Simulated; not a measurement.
# ICsBr2, revPBE0: a self-consistent calculation at fixed positions

Program: an electronic-structure code (development build), plane waves with its own PAW datasets. The cell is a known structure type with other elements put in, at an estimated volume. It was generated, and needn't be a real material.

## Input

Lengths are in Å, energies in eV and positions fractional. Keys for the starting density, mixing and convergence are left out.

```yaml
crystal:
  lattice:
    - [5.598884, 0.0, 0.0]
    - [1.853283, 5.283262, 0.0]
    - [1.853283, 1.31389, 5.117282]
  atoms:
    - { symbol: I, position: [0.5, 0.5, 0.5] }
    - { symbol: Cs, position: [0.0, 0.0, 0.0] }
    - { symbol: Br, position: [0.2913, 0.2913, 0.2913] }
    - { symbol: Br, position: [0.7087, 0.7087, 0.7087] }
kpoints:
  mp_grid: { grid: [2, 2, 2], shift: [0, 0, 0] }
magnetization:
  spin_polarized: false
scf:
  occupations: { method: fermi_dirac }
hamiltonian:
  pseudopotentials: { kind: paw }
  xc: revpbe0
basis:
  ecutwfc: 420
```

## Result

The hybrid ran on the mesh above. Its free energy and density were then corrected to a 4×4×4 mesh, by adding the change that a revPBE run showed between the two meshes.

- Free energy: -18781.8417 eV per cell, -4695.4604 eV per atom (its zero depends on the PAW datasets)
- Valence electrons: 40
- k-points at the start of the run: 4
- Spin: not polarised

Electrons near each atom are the smooth valence density's integral over a sphere (radii in Å: I 1.40, Cs 1.40, Br 1.40). The spheres may overlap, only waves up to 11 Å⁻¹ are summed, and the values aren't ionic charges.

| Atom | Electrons |
|---|---|
| I 1 | 15.04 |
| Cs 2 | 6.69 |
| Br 3 | 6.12 |
| Br 4 | 6.12 |

Long-wave Fourier components of the smooth valence density, as the integral over the cell of the density times exp(-iG·r), in electrons:

| h k l | d, Å | Re | Im |
|---|---|---|---|
| 0 0 1 | 5.117 | -10.7 | 0.00 |
| 1 0 0 | 5.117 | -10.7 | 0.00 |
| 0 1 0 | 5.117 | -10.7 | 0.00 |
| 1 0 1 | 4.175 | 9.71 | 0.00 |
| 0 1 1 | 4.175 | 9.71 | 0.00 |
| 1 1 0 | 4.175 | 9.71 | 0.00 |
| 1 1 1 | 4.167 | -1.51 | 0.00 |
| 1 0 -1 | 3.238 | 20.5 | 0.00 |
| 0 1 -1 | 3.238 | 20.5 | 0.00 |
| 1 -1 0 | 3.238 | 20.5 | 0.00 |
| 1 1 -1 | 2.736 | -7.89 | 0.00 |
| 1 -1 1 | 2.736 | -7.89 | 0.00 |
| 1 -1 -1 | 2.736 | -7.89 | 0.00 |
| 1 1 2 | 2.730 | 14.3 | 0.00 |

This state isn't known to be the ground state.
